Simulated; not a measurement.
# Se8Hg2Sn2Ag4, r2SCAN: a self-consistent calculation at fixed positions

Program: an electronic-structure code (development build), plane waves with its own PAW datasets. The cell is strained, with displaced atoms. It was generated, and needn't be a real material.

## Input

Lengths are in Å, energies in eV and positions fractional. Keys for the starting density, mixing and convergence are left out.

```yaml
crystal:
  lattice:
    - [8.378989, 0.151279, -0.022679]
    - [0.131236, 7.039528, -0.164701]
    - [-0.018736, -0.15685, 6.807822]
  atoms:
    - { symbol: Se, position: [0.01527, 0.629041, 0.160465] }
    - { symbol: Se, position: [0.501461, 0.342161, 0.655511] }
    - { symbol: Hg, position: [0.991832, 0.63003, 0.523044] }
    - { symbol: Hg, position: [0.49508, 0.347777, 0.022309] }
    - { symbol: Se, position: [0.25631, 0.182061, 0.122788] }
    - { symbol: Se, position: [0.223233, 0.814084, 0.606415] }
    - { symbol: Se, position: [0.740412, 0.167288, 0.142805] }
    - { symbol: Se, position: [0.769843, 0.848876, 0.623912] }
    - { symbol: Sn, position: [0.997542, 0.322736, 0.037376] }
    - { symbol: Sn, position: [0.498445, 0.653904, 0.514824] }
    - { symbol: Ag, position: [0.263163, 0.141465, 0.504379] }
    - { symbol: Ag, position: [0.221343, 0.818762, 0.013733] }
    - { symbol: Ag, position: [0.75791, 0.158689, 0.511242] }
    - { symbol: Ag, position: [0.73042, 0.80985, 0.986566] }
    - { symbol: Se, position: [0.017387, 0.309675, 0.645765] }
    - { symbol: Se, position: [0.514609, 0.69104, 0.18335] }
kpoints:
  mp_grid: { grid: [2, 3, 3], shift: [0.0, 0.5, 0.0] }
magnetization:
  spin_polarized: false
scf:
  occupations: { method: cold, width: 0.1219 }
  lower_state_search: "off"
hamiltonian:
  pseudopotentials: { kind: paw }
  xc: r2scan
basis:
  ecutwfc: 500
```

## Result

- Free energy: -113974.7065 eV per cell, -7123.4192 eV per atom (its zero depends on the PAW datasets)
- Energy extrapolated to zero smearing: -113974.7065 eV per cell
- Valence electrons: 272
- k-points at the start of the run: 10
- Spin: not polarised

Electrons near each atom are the smooth valence density's integral over a sphere (radii in Å: Se 1.40, Hg 1.40, Sn 1.40, Ag 1.40). The spheres may overlap, only waves up to 11 Å⁻¹ are summed, and the values aren't ionic charges.

| Atom | Electrons |
|---|---|
| Se 1 | 15.40 |
| Se 2 | 15.23 |
| Hg 3 | 18.92 |
| Hg 4 | 18.78 |
| Se 5 | 15.27 |
| Se 6 | 15.24 |
| Se 7 | 15.16 |
| Se 8 | 15.28 |
| Sn 9 | 12.45 |
| Sn 10 | 12.40 |
| Ag 11 | 18.18 |
| Ag 12 | 18.03 |
| Ag 13 | 18.27 |
| Ag 14 | 18.12 |
| Se 15 | 15.22 |
| Se 16 | 15.35 |

Long-wave Fourier components of the smooth valence density, as its integral over the cell times exp(-iG·r), in electrons:

| h k l | d, Å | Re | Im |
|---|---|---|---|
| 1 0 0 | 8.375 | 3.24 | -0.86 |
| 0 1 0 | 7.030 | -2.22 | -0.89 |
| 0 0 1 | 6.802 | -6.02 | -4.24 |
| 1 1 0 | 5.484 | -2.02 | 10.8 |
| 1 0 -1 | 5.291 | -10.1 | -5.49 |
| 1 -1 0 | 5.290 | -0.08 | -6.27 |
| 1 0 1 | 5.269 | -15.1 | 4.17 |
| 0 1 -1 | 5.006 | -5.11 | -0.78 |
| 0 1 1 | 4.779 | -3.67 | 5.41 |
| 1 1 -1 | 4.353 | 7.62 | -1.63 |
| 1 -1 1 | 4.243 | 10.5 | 8.08 |
| 1 1 1 | 4.191 | -6.12 | 3.42 |
| 2 0 0 | 4.187 | -8.00 | -11.5 |
| 1 -1 -1 | 4.112 | 5.36 | -9.50 |

This state isn't known to be the ground state.
